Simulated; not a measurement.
# Ir4B4Ce2, PBE: a self-consistent calculation at fixed positions

Program: an electronic-structure code (development build), plane waves with its own PAW datasets. The cell matches entry 1510949 of the Crystallography Open Database, at 0.987 times its volume per atom.

## Input

Lengths are in Å, energies in eV and positions fractional. Keys for the starting density, mixing and convergence are left out.

```yaml
crystal:
  lattice:
    - [0.0, 4.668346, 2.995925]
    - [0.0, -4.668346, 2.995925]
    - [5.298491, 0.0, -2.995925]
  atoms:
    - { symbol: Ir, position: [0.74566, 0.49566, 0.99132] }
    - { symbol: Ir, position: [0.00434, 0.75434, 0.50868] }
    - { symbol: Ir, position: [0.25434, 0.50434, 0.00868] }
    - { symbol: Ir, position: [0.99566, 0.24566, 0.49132] }
    - { symbol: B, position: [0.697, 0.803, 0.25] }
    - { symbol: B, position: [0.053, 0.447, 0.25] }
    - { symbol: B, position: [0.303, 0.197, 0.75] }
    - { symbol: B, position: [0.947, 0.553, 0.75] }
    - { symbol: Ce, position: [0.375, 0.125, 0.25] }
    - { symbol: Ce, position: [0.625, 0.875, 0.75] }
kpoints:
  mp_grid: { grid: [4, 4, 4], shift: [0.5, 0.5, 0.5] }
magnetization:
  spin_polarized: false
scf:
  occupations: { method: fermi_dirac }
  lower_state_search: "off"
hamiltonian:
  pseudopotentials: { kind: paw }
  xc: pbe
basis:
  ecutwfc: 420
```

## Result

- Free energy: -61523.2963 eV per cell, -6152.3296 eV per atom (its zero depends on the PAW datasets)
- Energy extrapolated to zero smearing: -61523.0768 eV per cell
- Valence electrons: 104
- k-points at the start of the run: 15
- Spin: not polarised

Electrons near each atom are the smooth valence density's integral over a sphere (radii in Å: Ir 1.40, B 1.15, Ce 1.40). The spheres may overlap, only waves up to 11 Å⁻¹ are summed, and the values aren't ionic charges.

| Atom | Electrons |
|---|---|
| Ir 1 | 16.47 |
| Ir 2 | 16.47 |
| Ir 3 | 16.47 |
| Ir 4 | 16.47 |
| B 5 | 3.22 |
| B 6 | 3.22 |
| B 7 | 3.22 |
| B 8 | 3.22 |
| Ce 9 | 9.35 |
| Ce 10 | 9.35 |

Long-wave Fourier components of the smooth valence density, as its integral over the cell times exp(-iG·r), in electrons:

| h k l | d, Å | Re | Im |
|---|---|---|---|
| 0 1 0 | 4.553 | -17.7 | 0.00 |
| 0 1 -1 | 4.553 | -17.7 | 0.00 |
| 1 0 0 | 4.553 | 17.7 | 0.00 |
| 1 0 -1 | 4.553 | -17.7 | 0.00 |
| 1 -1 1 | 3.503 | -4.67 | 0.00 |
| 1 -1 -1 | 3.503 | 4.67 | 0.00 |
| 0 1 1 | 2.893 | -25.2 | 0.00 |
| 0 1 -2 | 2.893 | -25.2 | 0.00 |
| 1 0 1 | 2.893 | -25.2 | 0.00 |
| 1 0 -2 | 2.893 | 25.2 | 0.00 |
| 1 -2 0 | 2.673 | -8.88 | 0.00 |
| 1 -2 1 | 2.673 | 8.88 | 0.00 |
| 2 -1 0 | 2.673 | 8.88 | 0.00 |
| 2 -1 -1 | 2.673 | 8.88 | 0.00 |

This state isn't known to be the ground state.
